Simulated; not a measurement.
# Cs2Cr2Cl6, PBE: a self-consistent calculation at fixed positions

Program: an electronic-structure code (development build), plane waves with its own PAW datasets. The cell matches entry 1524914 of the Crystallography Open Database, at 0.992 times its volume per atom.

## Input

Lengths are in Å, energies in eV and positions fractional. Keys for the starting density, mixing and convergence are left out.

```yaml
crystal:
  lattice:
    - [3.618508, 6.267439, 0.0]
    - [-3.618508, 6.267439, 0.0]
    - [0.0, 0.0, 6.207716]
  atoms:
    - { symbol: Cs, position: [0.3333, 0.3334, 0.75] }
    - { symbol: Cs, position: [0.6666, 0.6667, 0.25] }
    - { symbol: Cr, position: [0.0, 0.0, 0.0014] }
    - { symbol: Cr, position: [0.0, 0.0, 0.5014] }
    - { symbol: Cl, position: [0.1572, 0.6856, 0.2772] }
    - { symbol: Cl, position: [0.3144, 0.8428, 0.7772] }
    - { symbol: Cl, position: [0.1572, 0.1572, 0.2772] }
    - { symbol: Cl, position: [0.8428, 0.3144, 0.7772] }
    - { symbol: Cl, position: [0.6856, 0.1572, 0.2772] }
    - { symbol: Cl, position: [0.8428, 0.8428, 0.7772] }
kpoints:
  mp_grid: { grid: [3, 3, 3], shift: [0.0, 0.0, 0.5] }
magnetization:
  spin_polarized: false
scf:
  occupations: { method: gaussian, width: 0.0584 }
  lower_state_search: "off"
hamiltonian:
  pseudopotentials: { kind: paw }
  xc: pbe
basis:
  ecutwfc: 420
```

## Result

- Free energy: -24584.5391 eV per cell, -2458.4539 eV per atom (its zero depends on the PAW datasets)
- Energy extrapolated to zero smearing: -24584.4986 eV per cell
- Valence electrons: 88
- k-points at the start of the run: 10
- Spin: not polarised

Electrons near each atom are the smooth valence density's integral over a sphere (radii in Å: Cs 1.40, Cr 1.40, Cl 1.28). The spheres may overlap, only waves up to 11 Å⁻¹ are summed, and the values aren't ionic charges.

| Atom | Electrons |
|---|---|
| Cs 1 | 6.68 |
| Cs 2 | 6.68 |
| Cr 3 | 13.10 |
| Cr 4 | 13.10 |
| Cl 5 | 6.22 |
| Cl 6 | 6.22 |
| Cl 7 | 6.22 |
| Cl 8 | 6.22 |
| Cl 9 | 6.22 |
| Cl 10 | 6.22 |

Long-wave Fourier components of the smooth valence density, as its integral over the cell times exp(-iG·r), in electrons:

| h k l | d, Å | Re | Im |
|---|---|---|---|
| 0 1 0 | 6.267 | 26.8 | 0.00 |
| 1 0 0 | 6.267 | 26.8 | 0.00 |
| 1 1 0 | 6.267 | 26.8 | 0.00 |
| 0 1 1 | 4.410 | 1.39 | 1.33 |
| 0 1 -1 | 4.410 | -1.39 | 1.33 |
| 1 0 1 | 4.410 | 1.39 | 1.33 |
| 1 0 -1 | 4.410 | -1.39 | 1.33 |
| 1 1 1 | 4.410 | -1.39 | -1.33 |
| 1 1 -1 | 4.410 | 1.39 | -1.33 |
| 1 -1 0 | 3.619 | 20.4 | 0.01 |
| 1 2 0 | 3.619 | 20.4 | 0.00 |
| 2 1 0 | 3.619 | 20.4 | 0.00 |
| 0 2 0 | 3.134 | 4.94 | 0.00 |
| 2 0 0 | 3.134 | 4.94 | 0.00 |

This state isn't known to be the ground state.
